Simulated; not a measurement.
# Al4I2Y4, a composed functional: a self-consistent calculation at fixed positions

Program: an electronic-structure code (development build), plane waves with its own PAW datasets. The cell is a known structure type with other elements put in, then strained and with its atoms displaced. It was generated, and needn't be a real material.

## Input

Lengths are in Å, energies in eV and positions fractional. Keys for the starting density, mixing and convergence are left out.

```yaml
crystal:
  lattice:
    - [4.108014, 0.060495, -0.001949]
    - [-2.001617, 3.60395, 0.014816]
    - [-0.00785, 0.064362, 16.795399]
  atoms:
    - { symbol: Al, position: [0.672466, 0.341905, 0.009487] }
    - { symbol: Al, position: [0.334801, 0.67968, 0.504009] }
    - { symbol: Al, position: [0.666213, 0.319426, 0.490302] }
    - { symbol: Al, position: [0.327399, 0.672111, 0.992405] }
    - { symbol: I, position: [0.335821, 0.667699, 0.249621] }
    - { symbol: I, position: [0.672421, 0.349345, 0.752007] }
    - { symbol: "Y", position: [0.006075, 0.014843, 0.118734] }
    - { symbol: "Y", position: [0.008343, 0.011429, 0.628835] }
    - { symbol: "Y", position: [0.996234, 0.993578, 0.380903] }
    - { symbol: "Y", position: [0.006333, 0.007334, 0.87818] }
kpoints:
  mp_grid: { grid: [5, 5, 1], shift: [0.5, 0.0, 0.5] }
magnetization:
  spin_polarized: false
scf:
  occupations: { method: fermi_dirac }
  lower_state_search: "off"
hamiltonian:
  pseudopotentials: { kind: paw }
  xc:
    exchange: { pbe: { weight: 1.0, kappa: 1.132, mu: 0.2669 } }
    correlation: pbe
basis:
  ecutwfc: 420
```

## Result

- Free energy: -32848.3972 eV per cell, -3284.8397 eV per atom (its zero depends on the PAW datasets)
- Energy extrapolated to zero smearing: -32848.3434 eV per cell
- Valence electrons: 90
- k-points at the start of the run: 13
- Spin: not polarised

Electrons near each atom are the smooth valence density's integral over a sphere (radii in Å: Al 1.40, I 1.40, Y 1.40). The spheres may overlap, only waves up to 11 Å⁻¹ are summed, and the values aren't ionic charges.

| Atom | Electrons |
|---|---|
| Al 1 | 2.44 |
| Al 2 | 2.40 |
| Al 3 | 2.43 |
| Al 4 | 2.43 |
| I 5 | 15.17 |
| I 6 | 15.19 |
| Y 7 | 8.88 |
| Y 8 | 8.84 |
| Y 9 | 8.89 |
| Y 10 | 8.87 |

Long-wave Fourier components of the smooth valence density, as its integral over the cell times exp(-iG·r), in electrons:

| h k l | d, Å | Re | Im |
|---|---|---|---|
| 0 0 1 | 16.795 | 0.60 | 0.48 |
| 0 0 2 | 8.398 | -19.8 | 0.45 |
| 0 0 3 | 5.598 | 0.19 | -1.68 |
| 0 0 4 | 4.199 | 2.09 | 0.84 |
| 0 1 0 | 3.633 | 10.8 | -0.35 |
| 1 0 0 | 3.621 | 11.8 | -0.40 |
| 0 1 1 | 3.557 | 19.3 | -1.19 |
| 0 1 -1 | 3.545 | -19.4 | 0.06 |
| 1 0 1 | 3.541 | -19.2 | 0.77 |
| 1 0 -1 | 3.537 | 19.6 | -1.04 |
| 1 -1 0 | 3.531 | 11.8 | 0.08 |
| 1 -1 -1 | 3.459 | -19.5 | -0.83 |
| 1 -1 1 | 3.453 | 19.9 | 1.05 |
| 0 0 5 | 3.359 | -0.16 | -2.08 |

This state isn't known to be the ground state.
